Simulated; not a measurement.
# Fe2Se4I, r2SCAN +U: a self-consistent calculation at fixed positions

Program: an electronic-structure code (development build), plane waves with its own PAW datasets. The cell is a crystal's, with a point defect. It was generated, and needn't be a real material.

## Input

Lengths are in Å, energies in eV and positions fractional. Keys for the starting density, mixing and convergence are left out.

```yaml
crystal:
  lattice:
    - [5.338552, 0.142544, -0.066299]
    - [0.172005, 6.210295, -0.083227]
    - [-0.049596, -0.051595, 3.953847]
  atoms:
    - { symbol: Fe, position: [0.00503, 0.996158, 0.998885] }
    - { symbol: Fe, position: [0.499686, 0.501845, 0.489422] }
    - { symbol: Se, position: [0.209119, 0.373447, 0.983826] }
    - { symbol: Se, position: [0.793267, 0.623111, 0.02542] }
    - { symbol: Se, position: [0.711107, 0.132814, 0.478913] }
    - { symbol: Se, position: [0.275174, 0.864565, 0.506889] }
    - { symbol: I, position: [0.622568, 0.29174, 0.957005] }
kpoints:
  mp_grid: { grid: [4, 3, 5], shift: [0.0, 0.0, 0.0] }
magnetization:
  spin_polarized: false
scf:
  occupations: { method: fermi_dirac, width: 0.135 }
  lower_state_search: "off"
hamiltonian:
  pseudopotentials: { kind: paw }
  xc: r2scan
  hubbard:
    projectors: all-electron-ortho-atomic
    sites: [{ species: Fe, l: d, u_eff: 5.0 }]
basis:
  ecutwfc: 500
```

## Result

- Free energy: -38393.4489 eV per cell, -5484.7784 eV per atom (its zero depends on the PAW datasets)
- Energy extrapolated to zero smearing: -38393.3506 eV per cell
- Valence electrons: 113
- k-points at the start of the run: 31
- Spin: not polarised

Electrons near each atom are the smooth valence density's integral over a sphere (radii in Å: Fe 1.40, Se 1.40, I 1.40). The spheres may overlap, only waves up to 11 Å⁻¹ are summed, and the values aren't ionic charges.

| Atom | Electrons |
|---|---|
| Fe 1 | 15.48 |
| Fe 2 | 15.94 |
| Se 3 | 15.40 |
| Se 4 | 15.33 |
| Se 5 | 15.84 |
| Se 6 | 15.10 |
| I 7 | 16.20 |

Eigenvalues of the Hubbard occupation matrices (for one spin):

- Fe 1 3d: 0.22 0.23 0.97 0.98 0.98
- Fe 2 3d: 0.26 0.36 0.92 0.95 0.98

Long-wave Fourier components of the smooth valence density, as its integral over the cell times exp(-iG·r), in electrons:

| h k l | d, Å | Re | Im |
|---|---|---|---|
| 0 1 0 | 6.202 | -4.95 | -13.5 |
| 1 0 0 | 5.331 | -8.32 | 8.74 |
| 1 1 0 | 4.155 | 30.3 | 6.73 |
| 0 0 1 | 3.952 | 11.4 | 0.63 |
| 1 -1 0 | 3.939 | 10.7 | -12.2 |
| 0 1 -1 | 3.372 | -13.7 | -10.4 |
| 0 1 1 | 3.295 | -6.71 | -10.4 |
| 1 0 -1 | 3.212 | 23.9 | 7.99 |
| 1 0 1 | 3.139 | 29.2 | 5.77 |
| 0 2 0 | 3.101 | 11.8 | 5.43 |
| 1 1 -1 | 2.916 | -21.7 | 2.65 |
| 1 1 1 | 2.814 | -23.6 | 5.64 |
| 1 -1 -1 | 2.792 | 22.9 | -6.80 |
| 1 -1 1 | 2.788 | 24.4 | -9.39 |

This state isn't known to be the ground state.
